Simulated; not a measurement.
# CdCrF6, r2SCAN: a self-consistent calculation at fixed positions

Program: an electronic-structure code (development build), plane waves with its own PAW datasets. The cell is strained, with displaced atoms. It was generated, and needn't be a real material.

## Input

Lengths are in Å, energies in eV and positions fractional. Keys for the starting density, mixing and convergence are left out.

```yaml
crystal:
  lattice:
    - [2.59647, 4.495421, 0.007577]
    - [-2.605862, 4.500844, 0.008677]
    - [0.002127, -2.990189, 4.70757]
  atoms:
    - { symbol: Cd, position: [0.542497, 0.457878, 0.482796] }
    - { symbol: Cr, position: [0.037139, 0.991713, 0.032586] }
    - { symbol: F, position: [0.233621, 0.58115, 0.739901] }
    - { symbol: F, position: [0.944119, 0.236172, 0.785681] }
    - { symbol: F, position: [0.607101, 0.931717, 0.765144] }
    - { symbol: F, position: [0.785756, 0.378471, 0.215935] }
    - { symbol: F, position: [0.008447, 0.81788, 0.181551] }
    - { symbol: F, position: [0.383334, 0.122255, 0.300001] }
kpoints:
  mp_grid: { grid: [4, 4, 4], shift: [0.0, 0.0, 0.5] }
magnetization:
  spin_polarized: false
scf:
  occupations: { method: fermi_dirac }
  lower_state_search: "off"
hamiltonian:
  pseudopotentials: { kind: paw }
  xc: r2scan
basis:
  ecutwfc: 500
```

## Result

- Free energy: -16509.1791 eV per cell, -2063.6474 eV per atom (its zero depends on the PAW datasets)
- Energy extrapolated to zero smearing: -16509.0296 eV per cell
- Valence electrons: 76
- k-points at the start of the run: 32
- Spin: not polarised

Electrons near each atom are the smooth valence density's integral over a sphere (radii in Å: Cd 1.40, Cr 1.40, F 0.96). The spheres may overlap, only waves up to 11 Å⁻¹ are summed, and the values aren't ionic charges.

| Atom | Electrons |
|---|---|
| Cd 1 | 18.73 |
| Cr 2 | 14.83 |
| F 3 | 6.66 |
| F 4 | 6.70 |
| F 5 | 6.66 |
| F 6 | 6.73 |
| F 7 | 6.83 |
| F 8 | 6.77 |

Long-wave Fourier components of the smooth valence density, as its integral over the cell times exp(-iG·r), in electrons:

| h k l | d, Å | Re | Im |
|---|---|---|---|
| 0 0 1 | 4.713 | -1.76 | -2.93 |
| 0 1 0 | 4.297 | -1.28 | -7.28 |
| 1 0 0 | 4.289 | -0.37 | 3.16 |
| 1 1 -1 | 4.282 | 0.49 | 2.39 |
| 1 1 0 | 3.801 | 24.1 | -0.02 |
| 0 1 -1 | 3.797 | 27.5 | 7.73 |
| 1 0 -1 | 3.793 | 27.4 | -1.24 |
| 0 1 1 | 2.784 | 17.8 | 3.32 |
| 1 0 1 | 2.781 | 26.3 | -3.47 |
| 1 1 -2 | 2.774 | 18.1 | 4.73 |
| 1 -1 0 | 2.601 | 9.21 | -7.43 |
| 1 2 -1 | 2.600 | 3.19 | 5.19 |
| 2 1 -1 | 2.596 | 3.67 | -6.79 |
| 1 1 1 | 2.398 | -2.69 | -5.01 |

This state isn't known to be the ground state.
